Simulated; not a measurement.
# Co2Na2Sb2, PBE: a self-consistent calculation at fixed positions

Program: an electronic-structure code (development build), plane waves with its own PAW datasets. The cell is a known structure type with other elements put in, then strained and with its atoms displaced. It was generated, and needn't be a real material.

## Input

Lengths are in Å, energies in eV and positions fractional. Keys for the starting density, mixing and convergence are left out.

```yaml
crystal:
  lattice:
    - [4.51799, 0.002554, -3.0e-06]
    - [0.002554, 4.483081, -0.041486]
    - [-5.0e-06, -0.068118, 7.496585]
  atoms:
    - { symbol: Co, position: [0.02064, 0.003829, 0.001157] }
    - { symbol: Co, position: [0.467133, 0.516261, 0.011291] }
    - { symbol: Na, position: [0.528555, 0.983913, 0.641016] }
    - { symbol: Na, position: [0.049152, 0.497799, 0.353076] }
    - { symbol: Sb, position: [0.508283, 0.014637, 0.228471] }
    - { symbol: Sb, position: [0.996299, 0.519884, 0.775173] }
kpoints:
  mp_grid: { grid: [4, 4, 3], shift: [0.5, 0.5, 0.5] }
magnetization:
  spin_polarized: false
scf:
  occupations: { method: fermi_dirac }
  lower_state_search: "off"
hamiltonian:
  pseudopotentials: { kind: paw }
  xc: pbe
basis:
  ecutwfc: 420
```

## Result

- Free energy: -26193.2910 eV per cell, -4365.5485 eV per atom (its zero depends on the PAW datasets)
- Energy extrapolated to zero smearing: -26193.1651 eV per cell
- Valence electrons: 82
- k-points at the start of the run: 24
- Spin: not polarised

Electrons near each atom are the smooth valence density's integral over a sphere (radii in Å: Co 1.39, Na 1.40, Sb 1.40). The spheres may overlap, only waves up to 11 Å⁻¹ are summed, and the values aren't ionic charges.

| Atom | Electrons |
|---|---|
| Co 1 | 16.14 |
| Co 2 | 16.15 |
| Na 3 | 8.24 |
| Na 4 | 8.25 |
| Sb 5 | 13.07 |
| Sb 6 | 13.06 |

Long-wave Fourier components of the smooth valence density, as its integral over the cell times exp(-iG·r), in electrons:

| h k l | d, Å | Re | Im |
|---|---|---|---|
| 0 0 1 | 7.496 | 25.9 | -1.50 |
| 1 0 0 | 4.518 | -0.04 | -5.02 |
| 0 1 0 | 4.482 | 0.08 | 2.19 |
| 0 1 -1 | 3.878 | 2.51 | 9.44 |
| 1 0 1 | 3.869 | -1.89 | 6.78 |
| 1 0 -1 | 3.869 | 3.50 | -14.9 |
| 0 1 1 | 3.816 | -3.13 | -7.73 |
| 0 0 2 | 3.748 | 4.10 | -1.83 |
| 1 1 0 | 3.184 | -6.11 | 4.17 |
| 1 -1 0 | 3.180 | -6.30 | 4.86 |
| 1 1 -1 | 2.944 | 28.5 | -0.74 |
| 1 -1 1 | 2.942 | 30.9 | -0.93 |
| 1 1 1 | 2.917 | 31.5 | -2.81 |
| 1 -1 -1 | 2.914 | 27.9 | 0.53 |

This state isn't known to be the ground state.
